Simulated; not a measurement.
# Ge6Co6Ag, RPBE: a self-consistent calculation at fixed positions

Program: an electronic-structure code (development build), plane waves with its own PAW datasets. The cell is a known structure type with other elements put in, then strained and with its atoms displaced. It was generated, and needn't be a real material.

## Input

Lengths are in Å, energies in eV and positions fractional. Keys for the starting density, mixing and convergence are left out.

```yaml
crystal:
  lattice:
    - [5.104653, 0.168377, 0.131454]
    - [-2.406508, 4.154278, -0.185901]
    - [0.200765, -0.211931, 7.665554]
  atoms:
    - { symbol: Ge, position: [0.331823, 0.676237, 0.987949] }
    - { symbol: Ge, position: [0.668802, 0.312246, 0.027761] }
    - { symbol: Co, position: [0.042639, 0.480398, 0.207501] }
    - { symbol: Co, position: [0.546124, 0.047544, 0.235223] }
    - { symbol: Co, position: [0.537441, 0.516141, 0.225486] }
    - { symbol: Co, position: [0.455316, 0.00855, 0.781975] }
    - { symbol: Co, position: [0.0163, 0.510001, 0.741596] }
    - { symbol: Co, position: [0.510798, 0.479679, 0.70974] }
    - { symbol: Ge, position: [0.983743, 0.047639, 0.342882] }
    - { symbol: Ge, position: [0.034898, 0.060228, 0.653713] }
    - { symbol: Ag, position: [0.941826, 0.957813, 0.974037] }
    - { symbol: Ge, position: [0.350919, 0.7146, 0.489181] }
    - { symbol: Ge, position: [0.659892, 0.31588, 0.515758] }
kpoints:
  mp_grid: { grid: [4, 4, 3], shift: [0.0, 0.0, 0.0] }
magnetization:
  spin_polarized: false
scf:
  occupations: { method: fermi_dirac }
  lower_state_search: "off"
hamiltonian:
  pseudopotentials: { kind: paw }
  xc: rpbe
basis:
  ecutwfc: 420
```

## Result

- Free energy: -64184.2952 eV per cell, -4937.2535 eV per atom (its zero depends on the PAW datasets)
- Energy extrapolated to zero smearing: -64184.1274 eV per cell
- Valence electrons: 205
- k-points at the start of the run: 26
- Spin: not polarised

Electrons near each atom are the smooth valence density's integral over a sphere (radii in Å: Ge 1.40, Co 1.39, Ag 1.40). The spheres may overlap, only waves up to 11 Å⁻¹ are summed, and the values aren't ionic charges.

| Atom | Electrons |
|---|---|
| Ge 1 | 13.66 |
| Ge 2 | 14.27 |
| Co 3 | 17.36 |
| Co 4 | 17.60 |
| Co 5 | 17.42 |
| Co 6 | 17.37 |
| Co 7 | 17.16 |
| Co 8 | 17.58 |
| Ge 9 | 13.14 |
| Ge 10 | 13.30 |
| Ag 11 | 18.19 |
| Ge 12 | 13.24 |
| Ge 13 | 13.83 |

Long-wave Fourier components of the smooth valence density, as its integral over the cell times exp(-iG·r), in electrons:

| h k l | d, Å | Re | Im |
|---|---|---|---|
| 0 0 1 | 7.648 | 9.30 | 1.81 |
| 1 0 0 | 4.501 | -15.5 | 3.86 |
| 1 -1 0 | 4.232 | -17.8 | 3.83 |
| 0 1 0 | 4.226 | -9.73 | -9.58 |
| 1 0 1 | 3.909 | 14.4 | 7.71 |
| 1 0 -1 | 3.850 | -7.52 | 1.05 |
| 1 -1 1 | 3.827 | 6.03 | 2.89 |
| 0 0 2 | 3.824 | -30.3 | -15.2 |
| 0 1 -1 | 3.794 | 6.22 | 4.39 |
| 0 1 1 | 3.610 | -0.91 | 8.48 |
| 1 -1 -1 | 3.591 | -15.6 | -2.11 |
| 1 -1 2 | 2.949 | -0.60 | 2.12 |
| 1 0 2 | 2.939 | 10.9 | 9.43 |
| 0 1 -2 | 2.922 | 24.3 | -14.0 |

This state isn't known to be the ground state.
